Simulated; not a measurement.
# Ag2Ca4S8F, r2SCAN: a self-consistent calculation at fixed positions

Program: an electronic-structure code (development build), plane waves with its own PAW datasets. The cell is a crystal's, with a point defect. It was generated, and needn't be a real material.

## Input

Lengths are in Å, energies in eV and positions fractional. Keys for the starting density, mixing and convergence are left out.

```yaml
crystal:
  lattice:
    - [-0.002195, 4.057669, -0.021097]
    - [7.043136, -2.032665, 0.014183]
    - [-0.463595, 2.093107, -12.32472]
  atoms:
    - { symbol: Ag, position: [0.005913, 0.01107, 0.980632] }
    - { symbol: Ag, position: [0.97559, 0.496171, 0.504884] }
    - { symbol: Ca, position: [0.192422, 0.0928, 0.638941] }
    - { symbol: Ca, position: [0.822295, 0.911186, 0.36088] }
    - { symbol: Ca, position: [0.336142, 0.534656, 0.861387] }
    - { symbol: Ca, position: [0.616274, 0.453055, 0.146737] }
    - { symbol: S, position: [0.67114, 0.289011, 0.91894] }
    - { symbol: S, position: [0.329674, 0.706865, 0.067272] }
    - { symbol: S, position: [0.035336, 0.810265, 0.827365] }
    - { symbol: S, position: [0.997523, 0.16696, 0.165801] }
    - { symbol: S, position: [0.568951, 0.829333, 0.574702] }
    - { symbol: S, position: [0.347828, 0.139998, 0.44814] }
    - { symbol: S, position: [0.811351, 0.348673, 0.681146] }
    - { symbol: S, position: [0.144867, 0.645496, 0.33784] }
    - { symbol: F, position: [0.526621, 0.962847, 0.824446] }
kpoints:
  mp_grid: { grid: [5, 3, 2], shift: [0.5, 0.5, 0.0] }
magnetization:
  spin_polarized: false
scf:
  occupations: { method: fermi_dirac, width: 0.0762 }
  lower_state_search: "off"
hamiltonian:
  pseudopotentials: { kind: paw }
  xc: r2scan
total_charge: 1
basis:
  ecutwfc: 500
```

## Result

- Free energy: -30565.8772 eV per cell, -2037.7251 eV per atom (its zero depends on the PAW datasets)
- Energy extrapolated to zero smearing: -30565.7432 eV per cell
- Valence electrons: 132
- k-points at the start of the run: 16
- Spin: not polarised

Electrons near each atom are the smooth valence density's integral over a sphere (radii in Å: Ag 1.40, Ca 1.40, S 1.32, F 0.96). The spheres may overlap, only waves up to 11 Å⁻¹ are summed, and the values aren't ionic charges.

| Atom | Electrons |
|---|---|
| Ag 1 | 17.90 |
| Ag 2 | 17.88 |
| Ca 3 | 8.58 |
| Ca 4 | 8.46 |
| Ca 5 | 8.41 |
| Ca 6 | 8.33 |
| S 7 | 5.11 |
| S 8 | 5.10 |
| S 9 | 5.20 |
| S 10 | 5.15 |
| S 11 | 5.07 |
| S 12 | 5.21 |
| S 13 | 5.22 |
| S 14 | 5.26 |
| F 15 | 6.60 |

Long-wave Fourier components of the smooth valence density, as its integral over the cell times exp(-iG·r), in electrons:

| h k l | d, Å | Re | Im |
|---|---|---|---|
| 0 0 1 | 12.313 | 2.44 | 10.2 |
| 0 1 0 | 7.037 | 5.84 | -0.25 |
| 0 1 -1 | 6.212 | 12.3 | -7.50 |
| 0 0 2 | 6.157 | 25.2 | 8.30 |
| 0 1 1 | 6.012 | 17.9 | 5.93 |
| 0 1 -2 | 4.723 | 12.9 | -9.72 |
| 0 1 2 | 4.549 | -13.1 | 6.91 |
| 0 0 3 | 4.104 | -8.62 | 5.54 |
| 1 -1 1 | 3.864 | 22.3 | -1.76 |
| 1 0 0 | 3.850 | 21.8 | -0.67 |
| 1 0 1 | 3.850 | -0.65 | -5.83 |
| 1 -1 0 | 3.839 | 1.67 | 0.16 |
| 0 1 -3 | 3.606 | 29.2 | -1.86 |
| 1 -1 2 | 3.551 | -6.95 | -3.74 |

This state isn't known to be the ground state.
